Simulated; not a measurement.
# H4S4Sr4, r2SCAN: a self-consistent calculation at fixed positions

Program: an electronic-structure code (development build), plane waves with its own PAW datasets. The cell is a known structure type with other elements put in, then strained and with its atoms displaced. It was generated, and needn't be a real material.

## Input

Lengths are in Å, energies in eV and positions fractional. Keys for the starting density, mixing and convergence are left out.

```yaml
crystal:
  lattice:
    - [7.068094, -0.012789, -0.04556]
    - [-0.00819, 4.530323, -0.020826]
    - [-0.05804, -0.041429, 8.804848]
  atoms:
    - { symbol: H, position: [0.007391, 0.980996, 0.434401] }
    - { symbol: H, position: [0.003473, 0.014392, 0.93409] }
    - { symbol: H, position: [0.502393, 0.125271, 0.997184] }
    - { symbol: H, position: [0.496119, 0.8746, 0.49659] }
    - { symbol: S, position: [0.498786, 0.463768, 0.005794] }
    - { symbol: S, position: [0.498421, 0.531904, 0.496543] }
    - { symbol: S, position: [0.000919, 0.002046, 0.265405] }
    - { symbol: S, position: [0.99537, 0.999263, 0.760207] }
    - { symbol: Sr, position: [0.251896, 0.50517, 0.74437] }
    - { symbol: Sr, position: [0.745685, 0.506041, 0.249445] }
    - { symbol: Sr, position: [0.74858, 0.499732, 0.748254] }
    - { symbol: Sr, position: [0.245555, 0.499052, 0.249312] }
kpoints:
  mp_grid: { grid: [3, 4, 2], shift: [0.5, 0.0, 0.0] }
magnetization:
  spin_polarized: false
scf:
  occupations: { method: fermi_dirac }
  lower_state_search: "off"
hamiltonian:
  pseudopotentials: { kind: paw }
  xc: r2scan
basis:
  ecutwfc: 500
```

## Result

- Free energy: -17915.1798 eV per cell, -1492.9317 eV per atom (its zero depends on the PAW datasets)
- Energy extrapolated to zero smearing: -17915.0443 eV per cell
- Valence electrons: 68
- k-points at the start of the run: 14
- Spin: not polarised

Electrons near each atom are the smooth valence density's integral over a sphere (radii in Å: H 0.66, S 1.32, Sr 1.40). The spheres may overlap, only waves up to 11 Å⁻¹ are summed, and the values aren't ionic charges.

| Atom | Electrons |
|---|---|
| H 1 | 0.64 |
| H 2 | 0.62 |
| H 3 | 0.61 |
| H 4 | 0.61 |
| S 5 | 5.51 |
| S 6 | 5.51 |
| S 7 | 5.50 |
| S 8 | 5.47 |
| Sr 9 | 8.08 |
| Sr 10 | 8.11 |
| Sr 11 | 8.09 |
| Sr 12 | 8.11 |

Long-wave Fourier components of the smooth valence density, as its integral over the cell times exp(-iG·r), in electrons:

| h k l | d, Å | Re | Im |
|---|---|---|---|
| 0 0 1 | 8.804 | -0.53 | -0.30 |
| 1 0 0 | 7.068 | -0.18 | -0.04 |
| 1 0 -1 | 5.547 | 0.05 | 0.12 |
| 1 0 1 | 5.477 | -0.33 | 0.38 |
| 0 1 0 | 4.530 | -23.7 | 0.29 |
| 0 0 2 | 4.402 | -23.3 | 1.64 |
| 0 1 -1 | 4.044 | 0.15 | -3.12 |
| 0 1 1 | 4.013 | 0.15 | -2.53 |
| 1 -1 0 | 3.820 | 15.2 | 0.01 |
| 1 1 0 | 3.808 | 15.1 | 0.18 |
| 1 0 -2 | 3.759 | -14.6 | -2.43 |
| 1 0 2 | 3.715 | -14.9 | 2.01 |
| 2 0 0 | 3.534 | -5.46 | -0.38 |
| 1 1 -1 | 3.514 | -0.01 | 1.78 |

This state isn't known to be the ground state.
